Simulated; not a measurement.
# Se4Al2Hg, a composed functional: a self-consistent calculation at fixed positions

Program: an electronic-structure code (development build), plane waves with its own PAW datasets. The cell is a known structure type with other elements put in, then strained and with its atoms displaced. It was generated, and needn't be a real material.

## Input

Lengths are in Å, energies in eV and positions fractional. Keys for the starting density, mixing and convergence are left out.

```yaml
crystal:
  lattice:
    - [-0.106711, 5.993146, 0.122365]
    - [5.772847, -0.106711, 0.023247]
    - [2.811467, 2.829518, -5.356878]
  atoms:
    - { symbol: Se, position: [0.390524, 0.353293, 0.757167] }
    - { symbol: Se, position: [0.584223, 0.137664, 0.310095] }
    - { symbol: Se, position: [0.82214, 0.837031, 0.777863] }
    - { symbol: Se, position: [0.098638, 0.565034, 0.254988] }
    - { symbol: Al, position: [0.709434, 0.243016, 0.546307] }
    - { symbol: Al, position: [0.528589, 0.468445, 0.9654] }
    - { symbol: Hg, position: [0.99426, 0.022064, 0.006825] }
kpoints:
  mp_grid: { grid: [4, 4, 4], shift: [0.0, 0.5, 0.0] }
magnetization:
  spin_polarized: false
scf:
  occupations: { method: fermi_dirac, width: 0.01 }
  lower_state_search: "off"
hamiltonian:
  pseudopotentials: { kind: paw }
  xc: { exchange: rpbe, correlation: lyp }
total_charge: 1
basis:
  ecutwfc: 420
```

## Result

- Free energy: -36805.2238 eV per cell, -5257.8891 eV per atom (its zero depends on the PAW datasets)
- Energy extrapolated to zero smearing: -36805.2215 eV per cell
- Valence electrons: 89
- k-points at the start of the run: 32
- Spin: not polarised

Electrons near each atom are the smooth valence density's integral over a sphere (radii in Å: Se 1.40, Al 1.40, Hg 1.40). The spheres may overlap, only waves up to 11 Å⁻¹ are summed, and the values aren't ionic charges.

| Atom | Electrons |
|---|---|
| Se 1 | 15.39 |
| Se 2 | 15.04 |
| Se 3 | 15.11 |
| Se 4 | 14.89 |
| Al 5 | 2.50 |
| Al 6 | 2.38 |
| Hg 7 | 18.55 |

Long-wave Fourier components of the smooth valence density, as its integral over the cell times exp(-iG·r), in electrons:

| h k l | d, Å | Re | Im |
|---|---|---|---|
| 0 0 1 | 5.426 | 14.4 | 0.83 |
| 1 0 0 | 5.336 | 9.45 | 5.13 |
| 1 0 1 | 5.152 | 14.7 | -7.14 |
| 0 1 0 | 5.114 | 10.2 | -8.30 |
| 0 1 1 | 5.075 | 8.33 | 6.18 |
| 1 -1 0 | 4.232 | 15.7 | -1.37 |
| 1 1 1 | 4.080 | 13.9 | -3.15 |
| 1 -1 -1 | 3.374 | 21.0 | -40.2 |
| 1 1 0 | 3.317 | 0.01 | 41.5 |
| 1 -1 1 | 3.301 | 22.0 | 47.0 |
| 1 1 2 | 3.208 | 15.0 | -44.5 |
| 1 0 -1 | 3.155 | 20.4 | 4.40 |
| 0 1 -1 | 3.078 | 14.4 | 1.02 |
| 0 1 2 | 3.052 | 20.9 | 3.80 |

This state isn't known to be the ground state.
